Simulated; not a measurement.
# Tb3Pd3Sn3, PBE +U: a self-consistent calculation at fixed positions

Program: an electronic-structure code (development build), plane waves with its own PAW datasets. The cell is a known structure type with other elements put in, then strained and with its atoms displaced. It was generated, and needn't be a real material.

## Input

Lengths are in Å, energies in eV and positions fractional. Keys for the starting density, mixing and convergence are left out.

```yaml
crystal:
  lattice:
    - [3.433441, 6.151828, -0.029029]
    - [-3.531251, 6.208299, -0.037471]
    - [0.005172, -0.023523, 4.188923]
  atoms:
    - { symbol: Tb, position: [0.585651, 0.440079, 0.492233] }
    - { symbol: Tb, position: [0.437061, 0.991513, 0.527166] }
    - { symbol: Tb, position: [0.012709, 0.543039, 0.487421] }
    - { symbol: Pd, position: [0.239963, 0.764335, 0.993755] }
    - { symbol: Pd, position: [0.745343, 0.987104, 0.009689] }
    - { symbol: Pd, position: [0.01158, 0.258985, 0.996714] }
    - { symbol: Sn, position: [0.666525, 0.652801, 0.994762] }
    - { symbol: Sn, position: [0.339565, 0.324372, 0.980779] }
    - { symbol: Sn, position: [0.00198, 0.99162, 0.507897] }
kpoints:
  mp_grid: { grid: [3, 3, 4], shift: [0.5, 0.0, 0.5] }
magnetization:
  spin_polarized: true
scf:
  occupations: { method: fermi_dirac, width: 0.053 }
hamiltonian:
  pseudopotentials: { kind: paw }
  xc: pbe
  hubbard:
    projectors: all-electron-ortho-atomic
    sites:
      - { species: Pd, l: d, u_eff: 3.21 }
      - { species: Tb, l: f, u_eff: 2.42 }
basis:
  ecutwfc: 420
```

## Result

- Free energy: -68824.3471 eV per cell, -7647.1497 eV per atom (its zero depends on the PAW datasets)
- Energy extrapolated to zero smearing: -68824.3256 eV per cell
- Valence electrons: 153
- k-points at the start of the run: 18
- Spin: collinear
- Total spin moment of the cell: about 6.2 μB

Electrons near each atom are the smooth valence density's integral over a sphere (radii in Å: Tb 1.40, Pd 1.40, Sn 1.40). The spheres may overlap, only waves up to 11 Å⁻¹ are summed, and the values aren't ionic charges. The spin moments are the program's own, from other spheres that don't overlap.

| Atom | Electrons | Spin moment, μB |
|---|---|---|
| Tb 1 | 16.86 | 6.03 |
| Tb 2 | 16.86 | -6.03 |
| Tb 3 | 16.87 | 6.02 |
| Pd 4 | 17.48 | 0.01 |
| Pd 5 | 17.47 | 0.00 |
| Pd 6 | 17.55 | 0.01 |
| Sn 7 | 12.76 | 0.00 |
| Sn 8 | 12.68 | 0.00 |
| Sn 9 | 12.44 | 0.00 |

Long-wave Fourier components of the smooth valence density, as its integral over the cell times exp(-iG·r), in electrons:

| h k l | d, Å | Re | Im |
|---|---|---|---|
| 1 1 0 | 6.179 | -1.03 | -4.65 |
| 0 1 0 | 6.109 | 1.58 | 0.24 |
| 1 0 0 | 6.026 | 3.28 | -0.27 |
| 0 0 1 | 4.189 | 10.9 | 2.70 |
| 1 2 0 | 3.571 | 0.54 | 15.2 |
| 2 1 0 | 3.521 | -0.24 | -3.63 |
| 1 1 -1 | 3.485 | 1.30 | 3.25 |
| 1 -1 0 | 3.482 | -1.18 | 4.96 |
| 0 1 -1 | 3.467 | 5.92 | -2.21 |
| 1 1 1 | 3.450 | 4.41 | 0.61 |
| 1 0 -1 | 3.445 | 1.56 | 1.18 |
| 0 1 1 | 3.443 | 6.84 | 3.27 |
| 1 0 1 | 3.434 | 7.69 | -3.69 |
| 2 2 0 | 3.090 | 15.0 | -2.64 |

This state isn't known to be the ground state. An open f shell has many self-consistent states, and a run often ends in a higher one.
